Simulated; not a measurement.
# IrRb2F6, PBE: a self-consistent calculation at fixed positions

Program: an electronic-structure code (development build), plane waves with its own PAW datasets. The cell is a known structure type with other elements put in, at an estimated volume. It was generated, and needn't be a real material.

## Input

Lengths are in Å, energies in eV and positions fractional. Keys for the starting density, mixing and convergence are left out.

```yaml
crystal:
  lattice:
    - [6.183301, 0.0, 0.0]
    - [-3.091651, 5.354899, 0.0]
    - [0.0, 0.0, 4.961222]
  atoms:
    - { symbol: Ir, position: [0.0, 0.0, 0.5] }
    - { symbol: Rb, position: [0.6667, 0.3333, 0.19957] }
    - { symbol: Rb, position: [0.3333, 0.6667, 0.80043] }
    - { symbol: F, position: [0.1497, 0.2995, 0.2862] }
    - { symbol: F, position: [0.7005, 0.8502, 0.2862] }
    - { symbol: F, position: [0.1498, 0.8503, 0.2862] }
    - { symbol: F, position: [0.2995, 0.1497, 0.7138] }
    - { symbol: F, position: [0.8502, 0.7005, 0.7138] }
    - { symbol: F, position: [0.8503, 0.1498, 0.7138] }
kpoints:
  mp_grid: { grid: [4, 4, 4], shift: [0.0, 0.0, 0.5] }
magnetization:
  spin_polarized: false
scf:
  occupations: { method: fermi_dirac }
  lower_state_search: "off"
hamiltonian:
  pseudopotentials: { kind: paw }
  xc: pbe
basis:
  ecutwfc: 420
```

## Result

- Free energy: -23323.2230 eV per cell, -2591.4692 eV per atom (its zero depends on the PAW datasets)
- Energy extrapolated to zero smearing: -23323.0923 eV per cell
- Valence electrons: 77
- k-points at the start of the run: 20
- Spin: not polarised

Electrons near each atom are the smooth valence density's integral over a sphere (radii in Å: Ir 1.40, Rb 1.40, F 0.96). The spheres may overlap, only waves up to 11 Å⁻¹ are summed, and the values aren't ionic charges.

| Atom | Electrons |
|---|---|
| Ir 1 | 16.73 |
| Rb 2 | 7.43 |
| Rb 3 | 7.43 |
| F 4 | 6.72 |
| F 5 | 6.72 |
| F 6 | 6.72 |
| F 7 | 6.72 |
| F 8 | 6.72 |
| F 9 | 6.72 |

Long-wave Fourier components of the smooth valence density, as its integral over the cell times exp(-iG·r), in electrons:

| h k l | d, Å | Re | Im |
|---|---|---|---|
| 0 1 0 | 5.355 | 18.6 | 0.00 |
| 1 0 0 | 5.355 | 18.6 | 0.00 |
| 1 -1 0 | 5.355 | 18.6 | 0.00 |
| 0 0 1 | 4.961 | -18.1 | 0.00 |
| 0 1 1 | 3.639 | -16.0 | 0.00 |
| 0 1 -1 | 3.639 | -14.5 | 0.00 |
| 1 0 1 | 3.639 | -14.5 | 0.00 |
| 1 0 -1 | 3.639 | -16.0 | 0.00 |
| 1 -1 1 | 3.639 | -16.0 | 0.00 |
| 1 -1 -1 | 3.639 | -14.5 | 0.00 |
| 1 1 0 | 3.092 | 8.61 | -0.01 |
| 1 -2 0 | 3.092 | 8.61 | -0.01 |
| 2 -1 0 | 3.092 | 8.61 | 0.01 |
| 0 2 0 | 2.677 | -9.48 | 0.00 |

This state isn't known to be the ground state.
